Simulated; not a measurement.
# O3CaGeLi2, r2SCAN: a self-consistent calculation at fixed positions

Program: an electronic-structure code (development build), plane waves with its own PAW datasets. The cell is a crystal's, with a point defect. It was generated, and needn't be a real material.

## Input

Lengths are in Å, energies in eV and positions fractional. Keys for the starting density, mixing and convergence are left out.

```yaml
crystal:
  lattice:
    - [-2.757126, 2.717905, 3.344349]
    - [2.491281, -2.740391, 3.154642]
    - [2.719763, 2.703028, -3.361876]
  atoms:
    - { symbol: O, position: [0.380901, 0.361567, 0.442041] }
    - { symbol: O, position: [0.91097, 0.927722, 0.579388] }
    - { symbol: O, position: [0.067739, 0.631356, 0.974968] }
    - { symbol: Ca, position: [0.525164, 0.52721, 0.99164] }
    - { symbol: Ge, position: [0.972452, 0.979557, 0.006708] }
    - { symbol: Li, position: [0.774379, 0.281857, 0.526074] }
    - { symbol: Li, position: [0.263303, 0.737744, 0.526357] }
kpoints:
  mp_grid: { grid: [4, 5, 5], shift: [0.5, 0.0, 0.5] }
magnetization:
  spin_polarized: false
scf:
  occupations: { method: cold, width: 0.0684 }
  lower_state_search: "off"
hamiltonian:
  pseudopotentials: { kind: paw }
  xc: r2scan
basis:
  ecutwfc: 500
```

## Result

- Free energy: -8246.5851 eV per cell, -1178.0836 eV per atom (its zero depends on the PAW datasets)
- Energy extrapolated to zero smearing: -8246.5851 eV per cell
- Valence electrons: 48
- k-points at the start of the run: 50
- Spin: not polarised

Electrons near each atom are the smooth valence density's integral over a sphere (radii in Å: O 0.95, Ca 1.40, Ge 1.40, Li 1.40). The spheres may overlap, only waves up to 11 Å⁻¹ are summed, and the values aren't ionic charges.

| Atom | Electrons |
|---|---|
| O 1 | 5.71 |
| O 2 | 5.68 |
| O 3 | 5.77 |
| Ca 4 | 8.56 |
| Ge 5 | 13.64 |
| Li 6 | 3.75 |
| Li 7 | 2.96 |

Long-wave Fourier components of the smooth valence density, as its integral over the cell times exp(-iG·r), in electrons:

| h k l | d, Å | Re | Im |
|---|---|---|---|
| 1 0 -1 | 4.225 | 10.7 | -1.62 |
| 0 1 -1 | 4.174 | 3.37 | 6.26 |
| 1 0 0 | 4.143 | 9.64 | 0.21 |
| 0 1 0 | 3.905 | 1.30 | 4.71 |
| 1 -1 0 | 3.779 | 18.7 | -1.03 |
| 0 0 1 | 3.725 | 8.87 | 1.98 |
| 1 1 -1 | 3.242 | 8.47 | -3.27 |
| 1 -1 1 | 2.710 | 5.87 | -1.86 |
| 1 -1 -1 | 2.599 | 6.06 | -0.26 |
| 2 0 -1 | 2.528 | 16.3 | -9.61 |
| 1 1 -2 | 2.525 | 16.4 | 12.7 |
| 0 2 -1 | 2.398 | 13.3 | -10.3 |
| 1 1 0 | 2.372 | 16.0 | 11.1 |
| 2 -1 0 | 2.288 | -0.10 | 2.57 |

This state isn't known to be the ground state.
